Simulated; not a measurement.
# Ag2La2Pb4, a composed functional: a self-consistent calculation at fixed positions

Program: an electronic-structure code (development build), plane waves with its own PAW datasets. The cell is a known structure type with other elements put in, at an estimated volume. It was generated, and needn't be a real material.

## Input

Lengths are in Å, energies in eV and positions fractional. Keys for the starting density, mixing and convergence are left out.

```yaml
crystal:
  lattice:
    - [4.411322, 0.0, 0.0]
    - [0.0, 4.411322, 0.0]
    - [0.0, 0.0, 10.916478]
  atoms:
    - { symbol: Ag, position: [0.75, 0.25, 0.0] }
    - { symbol: Ag, position: [0.25, 0.75, 0.0] }
    - { symbol: La, position: [0.25, 0.25, 0.7651] }
    - { symbol: La, position: [0.75, 0.75, 0.2349] }
    - { symbol: Pb, position: [0.25, 0.25, 0.322] }
    - { symbol: Pb, position: [0.75, 0.75, 0.678] }
    - { symbol: Pb, position: [0.75, 0.25, 0.5] }
    - { symbol: Pb, position: [0.25, 0.75, 0.5] }
kpoints:
  mp_grid: { grid: [4, 4, 2], shift: [0.5, 0.5, 0.5] }
magnetization:
  spin_polarized: false
scf:
  occupations: { method: fermi_dirac }
  lower_state_search: "off"
hamiltonian:
  pseudopotentials: { kind: paw }
  xc: { exchange: { pbe: 0.19, b88: 0.81 }, correlation: pbe }
basis:
  ecutwfc: 420
```

## Result

- Free energy: -75516.0446 eV per cell, -9439.5056 eV per atom (its zero depends on the PAW datasets)
- Energy extrapolated to zero smearing: -75515.9464 eV per cell
- Valence electrons: 116
- k-points at the start of the run: 3
- Spin: not polarised

Electrons near each atom are the smooth valence density's integral over a sphere (radii in Å: Ag 1.40, La 1.40, Pb 1.40). The spheres may overlap, only waves up to 11 Å⁻¹ are summed, and the values aren't ionic charges.

| Atom | Electrons |
|---|---|
| Ag 1 | 17.95 |
| Ag 2 | 17.95 |
| La 3 | 8.24 |
| La 4 | 8.24 |
| Pb 5 | 12.29 |
| Pb 6 | 12.29 |
| Pb 7 | 12.32 |
| Pb 8 | 12.32 |

Long-wave Fourier components of the smooth valence density, as its integral over the cell times exp(-iG·r), in electrons:

| h k l | d, Å | Re | Im |
|---|---|---|---|
| 0 0 1 | 10.916 | 0.65 | 0.00 |
| 0 0 2 | 5.458 | 26.7 | 0.00 |
| 0 1 1 | 4.090 | -5.51 | 0.00 |
| 0 1 -1 | 4.090 | 5.51 | 0.00 |
| 1 0 1 | 4.090 | -5.51 | 0.00 |
| 1 0 -1 | 4.090 | 5.51 | 0.00 |
| 0 0 3 | 3.639 | 25.4 | 0.00 |
| 0 1 2 | 3.431 | 15.1 | 0.00 |
| 0 1 -2 | 3.431 | -15.1 | 0.00 |
| 1 0 2 | 3.431 | 15.1 | 0.00 |
| 1 0 -2 | 3.431 | -15.1 | 0.00 |
| 1 1 0 | 3.119 | 17.6 | 0.00 |
| 1 -1 0 | 3.119 | -17.6 | 0.00 |
| 1 1 1 | 2.999 | 16.0 | 0.00 |

This state isn't known to be the ground state.
